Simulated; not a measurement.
# Tm2Cl4, LDA +U: a self-consistent calculation at fixed positions

Program: an electronic-structure code (development build), plane waves with its own PAW datasets. The cell is a known structure type with other elements put in, at an estimated volume. It was generated, and needn't be a real material.

## Input

Lengths are in Å, energies in eV and positions fractional. Keys for the starting density, mixing and convergence are left out.

```yaml
crystal:
  lattice:
    - [3.31838028, 3.31838028, 0.0]
    - [-3.31838028, 3.31838028, 0.0]
    - [0.0, 0.0, 6.63676057]
  atoms:
    - { symbol: Tm, position: [0.0, 0.0, 0.0], spin: 1.0 }
    - { symbol: Tm, position: [0.5, 0.5, 0.5], spin: 1.0 }
    - { symbol: Cl, position: [0.5, 0.0, 0.25] }
    - { symbol: Cl, position: [0.0, 0.5, 0.75] }
    - { symbol: Cl, position: [0.5, 0.0, 0.75] }
    - { symbol: Cl, position: [0.0, 0.5, 0.25] }
kpoints:
  mp_grid: { grid: [4, 4, 3], shift: [0.5, 0.5, 0.5] }
magnetization:
  spin_polarized: true
scf:
  occupations: { method: fermi_dirac }
hamiltonian:
  pseudopotentials: { kind: paw }
  xc: lda
  hubbard:
    projectors: all-electron-ortho-atomic
    sites: [{ species: Tm, l: f, u_eff: 2.78 }]
basis:
  ecutwfc: 420
```

## Result

- Free energy: -29553.8571 eV per cell, -4925.6428 eV per atom (its zero depends on the PAW datasets)
- Energy extrapolated to zero smearing: -29553.8568 eV per cell
- Valence electrons: 74
- k-points at the start of the run: 6
- Spin: collinear
- Total spin moment of the cell: about 2.0 μB

Electrons near each atom are the smooth valence density's integral over a sphere (radii in Å: Tm 1.40, Cl 1.28). The spheres may overlap, only waves up to 11 Å⁻¹ are summed, and the values aren't ionic charges. The spin moments are the program's own, from other spheres that don't overlap.

| Atom | Electrons | Spin moment, μB |
|---|---|---|
| Tm 1 | 20.88 | 1.01 |
| Tm 2 | 20.88 | 1.01 |
| Cl 3 | 6.24 | 0.00 |
| Cl 4 | 6.24 | 0.00 |
| Cl 5 | 6.24 | 0.00 |
| Cl 6 | 6.24 | 0.00 |

Long-wave Fourier components of the smooth valence density, as the integral over the cell of the density times exp(-iG·r), in electrons:

| h k l | d, Å | Re | Im |
|---|---|---|---|
| 0 1 1 | 3.832 | 35.7 | 0.00 |
| 0 1 -1 | 3.832 | 35.7 | 0.00 |
| 1 0 1 | 3.832 | 35.7 | 0.00 |
| 1 0 -1 | 3.832 | 35.7 | 0.00 |
| 0 0 2 | 3.318 | 17.4 | 0.00 |
| 1 1 0 | 3.318 | 17.4 | 0.00 |
| 1 -1 0 | 3.318 | 17.4 | 0.00 |
| 1 1 2 | 2.346 | 36.0 | 0.00 |
| 1 1 -2 | 2.346 | 36.0 | 0.00 |
| 1 -1 2 | 2.346 | 36.0 | 0.00 |
| 1 -1 -2 | 2.346 | 36.0 | 0.00 |
| 0 2 0 | 2.346 | 36.0 | 0.00 |
| 2 0 0 | 2.346 | 36.0 | 0.00 |
| 0 1 3 | 2.001 | 23.5 | 0.00 |

This state isn't known to be the ground state. An open f shell has many self-consistent states, and a run often ends in a higher one.
